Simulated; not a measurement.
# GdB2Au2, r2SCAN: a self-consistent calculation at fixed positions

Program: an electronic-structure code (development build), plane waves with its own PAW datasets. The cell is a known structure type with other elements put in, at an estimated volume. It was generated, and needn't be a real material.

## Input

Lengths are in Å, energies in eV and positions fractional. Keys for the starting density, mixing and convergence are left out.

```yaml
crystal:
  lattice:
    - [0.0, 3.933935, 0.0]
    - [3.933935, 0.0, 0.0]
    - [1.966968, 1.966968, -4.712146]
  atoms:
    - { symbol: Gd, position: [0.0, 0.0, 0.0] }
    - { symbol: B, position: [0.39, 0.39, 0.22] }
    - { symbol: B, position: [0.61, 0.61, 0.78] }
    - { symbol: Au, position: [0.75, 0.25, 0.5] }
    - { symbol: Au, position: [0.25, 0.75, 0.5] }
kpoints:
  mp_grid: { grid: [5, 5, 4], shift: [0.0, 0.0, 0.5] }
magnetization:
  spin_polarized: false
scf:
  occupations: { method: fermi_dirac, width: 0.0126 }
  lower_state_search: standard
hamiltonian:
  pseudopotentials: { kind: paw }
  xc: r2scan
basis:
  ecutwfc: 500
```

## Result

- Free energy: -35978.2628 eV per cell, -7195.6526 eV per atom (its zero depends on the PAW datasets)
- Energy extrapolated to zero smearing: -35978.2621 eV per cell
- Valence electrons: 62
- k-points at the start of the run: 30
- Spin: not polarised

Electrons near each atom are the smooth valence density's integral over a sphere (radii in Å: Gd 1.40, B 1.15, Au 1.40). The spheres may overlap, only waves up to 11 Å⁻¹ are summed, and the values aren't ionic charges.

| Atom | Electrons |
|---|---|
| Gd 1 | 15.89 |
| B 2 | 2.63 |
| B 3 | 2.63 |
| Au 4 | 18.19 |
| Au 5 | 18.19 |

Long-wave Fourier components of the smooth valence density, as its integral over the cell times exp(-iG·r), in electrons:

| h k l | d, Å | Re | Im |
|---|---|---|---|
| 0 0 1 | 4.712 | -15.9 | 0.00 |
| 0 1 0 | 3.630 | 9.46 | 0.00 |
| 1 0 0 | 3.630 | 9.46 | 0.00 |
| 0 1 1 | 3.630 | 9.46 | 0.00 |
| 1 0 1 | 3.630 | 9.46 | 0.00 |
| 1 1 1 | 2.782 | -9.69 | 0.00 |
| 1 -1 0 | 2.782 | -9.70 | 0.00 |
| 0 1 2 | 2.455 | 9.41 | 0.00 |
| 0 1 -1 | 2.455 | 9.42 | 0.00 |
| 1 0 2 | 2.455 | 9.41 | 0.00 |
| 1 0 -1 | 2.455 | 9.42 | 0.00 |
| 1 1 0 | 2.396 | 27.1 | 0.00 |
| 1 1 2 | 2.396 | 27.1 | 0.00 |
| 1 -1 1 | 2.396 | 27.1 | 0.00 |

This state isn't known to be the ground state.
